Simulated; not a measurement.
# Ir2Li2Sn8Ge, r2SCAN: a self-consistent calculation at fixed positions

Program: an electronic-structure code (development build), plane waves with its own PAW datasets. The cell is a crystal's, with a point defect. It was generated, and needn't be a real material.

## Input

Lengths are in Å, energies in eV and positions fractional. Keys for the starting density, mixing and convergence are left out.

```yaml
crystal:
  lattice:
    - [0.042895, 6.671811, -0.076625]
    - [6.966427, 0.042895, 0.087252]
    - [3.429562, 3.423305, -5.859262]
  atoms:
    - { symbol: Ir, position: [0.229835, 0.259008, 0.500548] }
    - { symbol: Ir, position: [0.729888, 0.748005, 0.503024] }
    - { symbol: Li, position: [0.002261, 0.004063, 0.991841] }
    - { symbol: Li, position: [0.507805, 0.503284, 0.996628] }
    - { symbol: Sn, position: [0.714791, 0.536696, 0.256363] }
    - { symbol: Sn, position: [0.507587, 0.036988, 0.271823] }
    - { symbol: Sn, position: [0.034388, 0.216992, 0.25205] }
    - { symbol: Sn, position: [0.207328, 0.715251, 0.259053] }
    - { symbol: Sn, position: [0.800722, 0.293559, 0.736745] }
    - { symbol: Sn, position: [0.957688, 0.797905, 0.738592] }
    - { symbol: Sn, position: [0.485414, 0.980194, 0.728445] }
    - { symbol: Sn, position: [0.297974, 0.47375, 0.725922] }
    - { symbol: Ge, position: [0.59952, 0.857098, 0.009487] }
kpoints:
  mp_grid: { grid: [3, 3, 3], shift: [0.0, 0.5, 0.0] }
magnetization:
  spin_polarized: false
scf:
  occupations: { method: fermi_dirac }
  lower_state_search: "off"
hamiltonian:
  pseudopotentials: { kind: paw }
  xc: r2scan
basis:
  ecutwfc: 500
```

## Result

- Free energy: -76917.8869 eV per cell, -5916.7605 eV per atom (its zero depends on the PAW datasets)
- Energy extrapolated to zero smearing: -76917.7939 eV per cell
- Valence electrons: 166
- k-points at the start of the run: 14
- Spin: not polarised

Electrons near each atom are the smooth valence density's integral over a sphere (radii in Å: Ir 1.40, Li 1.40, Sn 1.40, Ge 1.40). The spheres may overlap, only waves up to 11 Å⁻¹ are summed, and the values aren't ionic charges.

| Atom | Electrons |
|---|---|
| Ir 1 | 15.89 |
| Ir 2 | 15.85 |
| Li 3 | 2.74 |
| Li 4 | 2.82 |
| Sn 5 | 12.30 |
| Sn 6 | 12.26 |
| Sn 7 | 12.18 |
| Sn 8 | 12.40 |
| Sn 9 | 12.29 |
| Sn 10 | 12.30 |
| Sn 11 | 12.35 |
| Sn 12 | 12.20 |
| Ge 13 | 13.75 |

Long-wave Fourier components of the smooth valence density, as its integral over the cell times exp(-iG·r), in electrons:

| h k l | d, Å | Re | Im |
|---|---|---|---|
| 0 1 0 | 6.056 | 7.01 | 9.21 |
| 0 1 1 | 5.921 | 8.82 | 9.96 |
| 0 0 1 | 5.862 | -20.1 | -0.38 |
| 1 0 1 | 5.856 | -11.4 | 8.41 |
| 1 0 0 | 5.741 | -9.94 | 7.51 |
| 1 1 1 | 4.849 | -5.34 | -0.48 |
| 1 -1 0 | 4.786 | 7.68 | 14.8 |
| 1 -1 1 | 3.771 | -20.2 | 8.51 |
| 1 1 0 | 3.738 | -30.8 | -6.06 |
| 1 1 2 | 3.734 | -27.8 | -3.50 |
| 1 -1 -1 | 3.647 | -14.6 | 5.30 |
| 0 2 1 | 3.482 | -7.84 | 10.9 |
| 0 1 -1 | 3.446 | 5.98 | 7.93 |
| 1 0 2 | 3.406 | -8.85 | 6.27 |

This state isn't known to be the ground state.
